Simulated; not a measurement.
# Ge2Ti2Na2, PBEsol with spin-orbit coupling: a self-consistent calculation at fixed positions

Program: an electronic-structure code (development build), plane waves with its own PAW datasets. The cell is a known structure type with other elements put in, at an estimated volume. It was generated, and needn't be a real material.

## Input

Lengths are in Å, energies in eV and positions fractional. Keys for the starting density, mixing and convergence are left out.

```yaml
crystal:
  lattice:
    - [0.0, 3.93925953, 0.0]
    - [3.93925953, 0.0, 0.0]
    - [1.96963027, 1.96963027, -7.48798549]
  atoms:
    - { symbol: Ge, position: [0.1268, 0.1268, 0.7464] }
    - { symbol: Ge, position: [0.8732, 0.8732, 0.2536] }
    - { symbol: Ti, position: [0.5, 0.0, 0.0], spin: 1, spin_axis: [0.24653, 0.24653, -0.93725] }
    - { symbol: Ti, position: [0.0, 0.5, 0.0], spin: 1, spin_axis: [0.24653, 0.24653, -0.93725] }
    - { symbol: Na, position: [0.3251, 0.3251, 0.3498] }
    - { symbol: Na, position: [0.6749, 0.6749, 0.6502] }
kpoints:
  mp_grid: { grid: [5, 5, 3], shift: [0.0, 0.0, 0.0] }
magnetization:
  noncollinear: true
  spin_orbit: true
scf:
  occupations: { method: cold, width: 0.0716 }
hamiltonian:
  pseudopotentials: { kind: paw_fr }
  xc: pbesol
basis:
  ecutwfc: 420
```

## Result

- Free energy: -16407.2467 eV per cell, -2734.5411 eV per atom (its zero depends on the PAW datasets)
- Energy extrapolated to zero smearing: -16407.2484 eV per cell
- Valence electrons: 70
- k-points at the start of the run: 24
- Spin: spinor wavefunctions
- Total spin moment of the cell: about (0.3, 0.3, -1.2) μB

Electrons near each atom are the smooth valence density's integral over a sphere (radii in Å: Ge 1.40, Ti 1.40, Na 1.40). The spheres may overlap, only waves up to 11 Å⁻¹ are summed, and the values aren't ionic charges. The spin moments are the program's own, under a smooth weight round each atom that overlaps its neighbours', so an atom can show some of a neighbour's spin and they needn't add up to the total.

| Atom | Electrons | Spin moment (x, y, z), μB |
|---|---|---|
| Ge 1 | 12.97 | 0.00, 0.00, -0.01 |
| Ge 2 | 12.97 | 0.00, 0.00, -0.01 |
| Ti 3 | 10.95 | 0.11, 0.11, -0.41 |
| Ti 4 | 10.95 | 0.11, 0.11, -0.41 |
| Na 5 | 8.40 | 0.00, 0.00, 0.00 |
| Na 6 | 8.40 | 0.00, 0.00, 0.00 |

Long-wave Fourier components of the smooth valence density, as its integral over the cell times exp(-iG·r), in electrons:

| h k l | d, Å | Re | Im |
|---|---|---|---|
| 0 0 1 | 7.488 | 11.4 | 0.00 |
| 0 1 1 | 3.810 | 8.71 | 0.00 |
| 1 0 1 | 3.810 | 8.71 | 0.00 |
| 0 1 0 | 3.810 | 8.71 | 0.00 |
| 1 0 0 | 3.810 | 8.71 | 0.00 |
| 0 0 2 | 3.744 | -9.28 | 0.00 |
| 0 1 2 | 3.092 | -1.06 | 0.00 |
| 1 0 2 | 3.092 | -1.06 | 0.00 |
| 0 1 -1 | 3.092 | -1.06 | 0.00 |
| 1 0 -1 | 3.092 | -1.06 | 0.00 |
| 1 -1 0 | 2.785 | 17.8 | 0.00 |
| 1 1 1 | 2.785 | 17.8 | 0.00 |
| 1 1 2 | 2.611 | -20.6 | 0.00 |
| 1 -1 1 | 2.611 | -20.6 | 0.00 |

This state isn't known to be the ground state.
